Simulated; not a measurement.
# F6CdTi, PBEsol: a self-consistent calculation at fixed positions

Program: an electronic-structure code (development build), plane waves with its own PAW datasets. The cell matches entry 1527894 of the Crystallography Open Database, at 1.034 times its volume per atom.

## Input

Lengths are in Å, energies in eV and positions fractional. Keys for the starting density, mixing and convergence are left out.

```yaml
crystal:
  lattice:
    - [5.420996, 0.0, 0.0]
    - [-2.710498, 4.694724, 0.0]
    - [-2.710498, 1.564908, 4.783827]
  atoms:
    - { symbol: F, position: [0.385, 0.96, 0.21] }
    - { symbol: F, position: [0.04, 0.215, 0.21] }
    - { symbol: F, position: [0.785, 0.615, 0.21] }
    - { symbol: F, position: [0.615, 0.04, 0.79] }
    - { symbol: F, position: [0.96, 0.785, 0.79] }
    - { symbol: F, position: [0.215, 0.385, 0.79] }
    - { symbol: Cd, position: [0.0, 0.0, 0.0] }
    - { symbol: Ti, position: [0.5, 0.5, 0.5] }
kpoints:
  mp_grid: { grid: [4, 4, 4], shift: [0.0, 0.0, 0.5] }
magnetization:
  spin_polarized: false
scf:
  occupations: { method: methfessel_paxton, width: 0.0138 }
  lower_state_search: "off"
hamiltonian:
  pseudopotentials: { kind: paw }
  xc: pbesol
basis:
  ecutwfc: 420
```

## Result

- Free energy: -15456.0207 eV per cell, -1932.0026 eV per atom (its zero depends on the PAW datasets)
- Energy extrapolated to zero smearing: -15456.0207 eV per cell
- Valence electrons: 74
- k-points at the start of the run: 12
- Spin: not polarised

Electrons near each atom are the smooth valence density's integral over a sphere (radii in Å: F 0.96, Cd 1.40, Ti 1.40). The spheres may overlap, only waves up to 11 Å⁻¹ are summed, and the values aren't ionic charges.

| Atom | Electrons |
|---|---|
| F 1 | 6.67 |
| F 2 | 6.67 |
| F 3 | 6.67 |
| F 4 | 6.67 |
| F 5 | 6.67 |
| F 6 | 6.67 |
| Cd 7 | 20.12 |
| Ti 8 | 9.92 |

Long-wave Fourier components of the smooth valence density, as its integral over the cell times exp(-iG·r), in electrons:

| h k l | d, Å | Re | Im |
|---|---|---|---|
| 0 0 1 | 4.784 | 17.1 | 0.00 |
| 1 0 0 | 4.462 | 12.9 | 0.00 |
| 1 -1 -1 | 4.462 | 12.9 | 0.00 |
| 0 1 0 | 4.462 | 12.9 | 0.00 |
| 0 1 1 | 3.929 | 24.1 | 0.00 |
| 1 0 -1 | 3.929 | 24.1 | 0.00 |
| 1 -1 0 | 3.929 | 24.1 | 0.00 |
| 1 -1 -2 | 2.851 | 21.5 | 0.00 |
| 0 1 -1 | 2.851 | 21.5 | 0.00 |
| 1 0 1 | 2.851 | 21.5 | 0.00 |
| 1 1 0 | 2.711 | 4.58 | 0.00 |
| 1 -2 -1 | 2.711 | 4.58 | 0.00 |
| 2 -1 -1 | 2.711 | 4.58 | 0.00 |
| 1 0 -2 | 2.449 | 1.47 | 0.00 |

This state isn't known to be the ground state.
